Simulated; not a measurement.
# Ru2Si2Sm, PBE +U: a self-consistent calculation at fixed positions

Program: an electronic-structure code (development build), plane waves with its own PAW datasets. The cell is a known structure type with other elements put in, at an estimated volume. It was generated, and needn't be a real material.

## Input

Lengths are in Å, energies in eV and positions fractional. Keys for the starting density, mixing and convergence are left out.

```yaml
crystal:
  lattice:
    - [0.0, 4.24177174, 0.0]
    - [4.24177174, 0.0, 0.0]
    - [2.12088537, 2.12088537, -4.86522458]
  atoms:
    - { symbol: Ru, position: [0.75, 0.25, 0.5] }
    - { symbol: Ru, position: [0.25, 0.75, 0.5] }
    - { symbol: Si, position: [0.369, 0.369, 0.262] }
    - { symbol: Si, position: [0.631, 0.631, 0.738] }
    - { symbol: Sm, position: [0.0, 0.0, 0.0] }
kpoints:
  mp_grid: { grid: [5, 5, 4], shift: [0.5, 0.5, 0.5] }
magnetization:
  spin_polarized: false
scf:
  occupations: { method: cold, width: 0.0574 }
hamiltonian:
  pseudopotentials: { kind: paw }
  xc: pbe
  hubbard:
    projectors: all-electron-ortho-atomic
    sites: [{ species: Sm, l: f, u_eff: 2.24 }]
basis:
  ecutwfc: 420
```

## Result

- Free energy: -21272.0449 eV per cell, -4254.4090 eV per atom (its zero depends on the PAW datasets)
- Energy extrapolated to zero smearing: -21272.0449 eV per cell
- Valence electrons: 56
- k-points at the start of the run: 50 (the crystal's symmetry wasn't imposed)
- Spin: not polarised

Electrons near each atom are the smooth valence density's integral over a sphere (radii in Å: Ru 1.40, Si 1.40, Sm 1.40). The spheres may overlap, only waves up to 11 Å⁻¹ are summed, and the values aren't ionic charges.

| Atom | Electrons |
|---|---|
| Ru 1 | 15.36 |
| Ru 2 | 15.36 |
| Si 3 | 3.82 |
| Si 4 | 3.82 |
| Sm 5 | 13.69 |

Eigenvalues of the Hubbard occupation matrices (for one spin):

- Sm 5 4f: 0.01 0.01 0.01 0.01 0.87 0.91 0.95

Long-wave Fourier components of the smooth valence density, as its integral over the cell times exp(-iG·r), in electrons:

| h k l | d, Å | Re | Im |
|---|---|---|---|
| 0 0 1 | 4.865 | -14.4 | 0.00 |
| 0 1 0 | 3.888 | 8.17 | 0.00 |
| 1 0 0 | 3.888 | 8.18 | 0.00 |
| 0 1 1 | 3.888 | 8.17 | 0.00 |
| 1 0 1 | 3.888 | 8.18 | 0.00 |
| 1 -1 0 | 2.999 | -8.51 | 0.00 |
| 1 1 1 | 2.999 | -8.51 | 0.00 |
| 0 1 -1 | 2.577 | 8.37 | 0.00 |
| 1 0 -1 | 2.577 | 8.36 | 0.00 |
| 0 1 2 | 2.577 | 8.37 | 0.00 |
| 1 0 2 | 2.577 | 8.36 | 0.00 |
| 1 1 0 | 2.553 | 23.5 | 0.00 |
| 1 -1 1 | 2.553 | 23.5 | 0.00 |
| 1 -1 -1 | 2.553 | 23.5 | 0.00 |

This state isn't known to be the ground state.
